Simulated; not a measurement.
# GeSrP2O8, a composed functional: a self-consistent calculation at fixed positions

Program: an electronic-structure code (development build), plane waves with its own PAW datasets. The cell is a known structure type with other elements put in, at an estimated volume. It was generated, and needn't be a real material. It carries a charge of -2 e.

## Input

Lengths are in Å, energies in eV and positions fractional. Keys for the starting density, mixing and convergence are left out.

```yaml
crystal:
  lattice:
    - [3.883702, 2.474239, 0.0]
    - [3.883702, -2.474239, 0.0]
    - [0.649502, 0.0, -7.493135]
  atoms:
    - { symbol: Ge, position: [0.0, 0.0, 0.0] }
    - { symbol: Sr, position: [0.0, 0.0, 0.5] }
    - { symbol: P, position: [0.36962, 0.36962, 0.80495] }
    - { symbol: P, position: [0.63038, 0.63038, 0.19505] }
    - { symbol: O, position: [0.2314, 0.2314, 0.9527] }
    - { symbol: O, position: [0.7686, 0.7686, 0.0473] }
    - { symbol: O, position: [0.3175, 0.3175, 0.6172] }
    - { symbol: O, position: [0.6825, 0.6825, 0.3828] }
    - { symbol: O, position: [0.7288, 0.2294, 0.826] }
    - { symbol: O, position: [0.7706, 0.2712, 0.174] }
    - { symbol: O, position: [0.2712, 0.7706, 0.174] }
    - { symbol: O, position: [0.2294, 0.7288, 0.826] }
kpoints:
  mp_grid: { grid: [4, 4, 3], shift: [0.0, 0.0, 0.5] }
magnetization:
  spin_polarized: false
scf:
  occupations: { method: fermi_dirac }
  lower_state_search: "off"
hamiltonian:
  pseudopotentials: { kind: paw }
  xc: { exchange: r2scan, correlation: pbesol }
total_charge: -2
basis:
  ecutwfc: 500
```

## Result

- Free energy: -13938.0083 eV per cell, -1161.5007 eV per atom (its zero depends on the PAW datasets)
- Energy extrapolated to zero smearing: -13937.9447 eV per cell
- Valence electrons: 84
- k-points at the start of the run: 17
- Spin: not polarised

Electrons near each atom are the smooth valence density's integral over a sphere (radii in Å: Ge 1.40, Sr 1.40, P 1.39, O 0.95). The spheres may overlap, only waves up to 11 Å⁻¹ are summed, and the values aren't ionic charges.

| Atom | Electrons |
|---|---|
| Ge 1 | 15.55 |
| Sr 2 | 8.18 |
| P 3 | 10.74 |
| P 4 | 10.74 |
| O 5 | 6.17 |
| O 6 | 6.17 |
| O 7 | 6.00 |
| O 8 | 6.00 |
| O 9 | 6.12 |
| O 10 | 6.12 |
| O 11 | 6.12 |
| O 12 | 6.12 |

Long-wave Fourier components of the smooth valence density, as the integral over the cell of the density times exp(-iG·r), in electrons:

| h k l | d, Å | Re | Im |
|---|---|---|---|
| 0 0 1 | 7.493 | 20.0 | 0.00 |
| 0 1 0 | 4.169 | 10.6 | 0.00 |
| 1 0 0 | 4.169 | 10.6 | 0.00 |
| 1 1 0 | 3.869 | 19.1 | 0.00 |
| 0 0 2 | 3.747 | 10.5 | 0.00 |
| 0 1 1 | 3.717 | 19.9 | 0.00 |
| 1 0 1 | 3.717 | 19.9 | 0.00 |
| 0 1 -1 | 3.573 | -3.82 | 0.00 |
| 1 0 -1 | 3.573 | -3.82 | 0.00 |
| 1 1 1 | 3.566 | -3.70 | 0.00 |
| 1 1 -1 | 3.323 | 21.3 | 0.00 |
| 0 1 2 | 2.853 | 13.9 | 0.00 |
| 1 0 2 | 2.853 | 13.9 | 0.00 |
| 1 1 2 | 2.816 | -1.29 | 0.00 |

This state isn't known to be the ground state.
